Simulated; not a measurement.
# Sr2S2Cu2Mn2, a composed functional: a self-consistent calculation at fixed positions

Program: an electronic-structure code (development build), plane waves with its own PAW datasets. The cell is a known structure type with other elements put in, at an estimated volume. It was generated, and needn't be a real material.

## Input

Lengths are in Å, energies in eV and positions fractional. Keys for the starting density, mixing and convergence are left out.

```yaml
crystal:
  lattice:
    - [3.95773, 0.0, 0.0]
    - [0.0, 3.95773, 0.0]
    - [0.0, 0.0, 8.662787]
  atoms:
    - { symbol: Sr, position: [0.25, 0.25, 0.1677] }
    - { symbol: Sr, position: [0.75, 0.75, 0.8323] }
    - { symbol: S, position: [0.25, 0.25, 0.6648] }
    - { symbol: S, position: [0.75, 0.75, 0.3352] }
    - { symbol: Cu, position: [0.25, 0.75, 0.0] }
    - { symbol: Cu, position: [0.75, 0.25, 0.0] }
    - { symbol: Mn, position: [0.25, 0.75, 0.5] }
    - { symbol: Mn, position: [0.75, 0.25, 0.5] }
kpoints:
  mp_grid: { grid: [5, 5, 2], shift: [0.5, 0.5, 0.0] }
magnetization:
  spin_polarized: false
scf:
  occupations: { method: methfessel_paxton, width: 0.0391 }
  lower_state_search: "off"
hamiltonian:
  pseudopotentials: { kind: paw }
  xc: { exchange: r2scan, correlation: pbesol }
basis:
  ecutwfc: 500
```

## Result

- Free energy: -30024.2605 eV per cell, -3753.0326 eV per atom (its zero depends on the PAW datasets)
- Energy extrapolated to zero smearing: -30024.2599 eV per cell
- Valence electrons: 100
- k-points at the start of the run: 12
- Spin: not polarised

Electrons near each atom are the smooth valence density's integral over a sphere (radii in Å: Sr 1.40, S 1.32, Cu 1.40, Mn 1.40). The spheres may overlap, only waves up to 11 Å⁻¹ are summed, and the values aren't ionic charges.

| Atom | Electrons |
|---|---|
| Sr 1 | 8.49 |
| Sr 2 | 8.49 |
| S 3 | 5.48 |
| S 4 | 5.48 |
| Cu 5 | 18.91 |
| Cu 6 | 18.91 |
| Mn 7 | 14.52 |
| Mn 8 | 14.52 |

Long-wave Fourier components of the smooth valence density, as its integral over the cell times exp(-iG·r), in electrons:

| h k l | d, Å | Re | Im |
|---|---|---|---|
| 0 0 1 | 8.663 | 11.4 | 0.00 |
| 0 0 2 | 4.331 | 47.6 | 0.00 |
| 0 1 1 | 3.600 | -3.96 | 0.00 |
| 0 1 -1 | 3.600 | 3.96 | 0.00 |
| 1 0 1 | 3.600 | -3.96 | 0.00 |
| 1 0 -1 | 3.600 | 3.96 | 0.00 |
| 0 1 2 | 2.922 | -12.0 | 0.00 |
| 0 1 -2 | 2.922 | 12.0 | 0.00 |
| 1 0 2 | 2.922 | -12.0 | 0.00 |
| 1 0 -2 | 2.922 | 12.0 | 0.00 |
| 0 0 3 | 2.888 | 4.53 | 0.00 |
| 1 1 0 | 2.799 | 35.0 | 0.00 |
| 1 -1 0 | 2.799 | -35.0 | 0.00 |
| 1 1 1 | 2.663 | 6.45 | 0.00 |

This state isn't known to be the ground state.
